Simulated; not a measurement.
# GaO2Cu, PBE +U: a self-consistent calculation at fixed positions

Program: an electronic-structure code (development build), plane waves with its own PAW datasets. The cell is strained, with displaced atoms. It was generated, and needn't be a real material.

## Input

Lengths are in Å, energies in eV and positions fractional. Keys for the starting density, mixing and convergence are left out.

```yaml
crystal:
  lattice:
    - [0.785996, -1.341277, -2.628823]
    - [0.017557, 1.588994, -2.64963]
    - [5.219165, 1.351348, 2.594493]
  atoms:
    - { symbol: Ga, position: [0.49428, 0.524075, 0.507867] }
    - { symbol: O, position: [0.113867, 0.077147, 0.327348] }
    - { symbol: O, position: [0.904334, 0.848464, 0.68232] }
    - { symbol: Cu, position: [0.995516, 0.998396, 0.996399] }
kpoints:
  mp_grid: { grid: [7, 7, 3], shift: [0.0, 0.5, 0.0] }
magnetization:
  spin_polarized: false
scf:
  occupations: { method: fermi_dirac }
hamiltonian:
  pseudopotentials: { kind: paw }
  xc: pbe
  hubbard:
    projectors: all-electron-ortho-atomic
    sites: [{ species: Cu, l: d, u_eff: 6.55 }]
basis:
  ecutwfc: 420
```

## Result

- Free energy: -11542.3770 eV per cell, -2885.5942 eV per atom (its zero depends on the PAW datasets)
- Energy extrapolated to zero smearing: -11542.3769 eV per cell
- Valence electrons: 44
- k-points at the start of the run: 74
- Spin: not polarised

Electrons near each atom are the smooth valence density's integral over a sphere (radii in Å: Ga 1.40, O 0.95, Cu 1.40). The spheres may overlap, only waves up to 11 Å⁻¹ are summed, and the values aren't ionic charges.

| Atom | Electrons |
|---|---|
| Ga 1 | 12.70 |
| O 2 | 5.72 |
| O 3 | 5.77 |
| Cu 4 | 18.96 |

Eigenvalues of the Hubbard occupation matrices (for one spin):

- Cu 4 3d: 0.91 1.00 1.00 1.00 1.00

Long-wave Fourier components of the smooth valence density, as the integral over the cell of the density times exp(-iG·r), in electrons:

| h k l | d, Å | Re | Im |
|---|---|---|---|
| 0 0 1 | 5.732 | 1.19 | 1.09 |
| 0 0 2 | 2.866 | 17.7 | 0.12 |
| 1 1 -1 | 2.636 | 11.7 | 2.10 |
| 0 1 0 | 2.621 | 11.3 | 2.82 |
| 1 0 0 | 2.593 | 11.6 | -0.28 |
| 1 1 0 | 2.560 | 23.1 | -0.14 |
| 0 1 -1 | 2.530 | 23.5 | -0.45 |
| 1 0 -1 | 2.501 | 22.9 | 0.71 |
| 0 1 1 | 2.260 | 13.6 | -2.43 |
| 1 1 -2 | 2.258 | 14.0 | -1.71 |
| 1 0 1 | 2.245 | 13.8 | 1.09 |
| 1 1 1 | 2.122 | -1.48 | 1.02 |
| 0 1 -2 | 2.095 | -1.40 | -1.87 |
| 1 0 -2 | 2.077 | -1.48 | -1.20 |

This state isn't known to be the ground state.
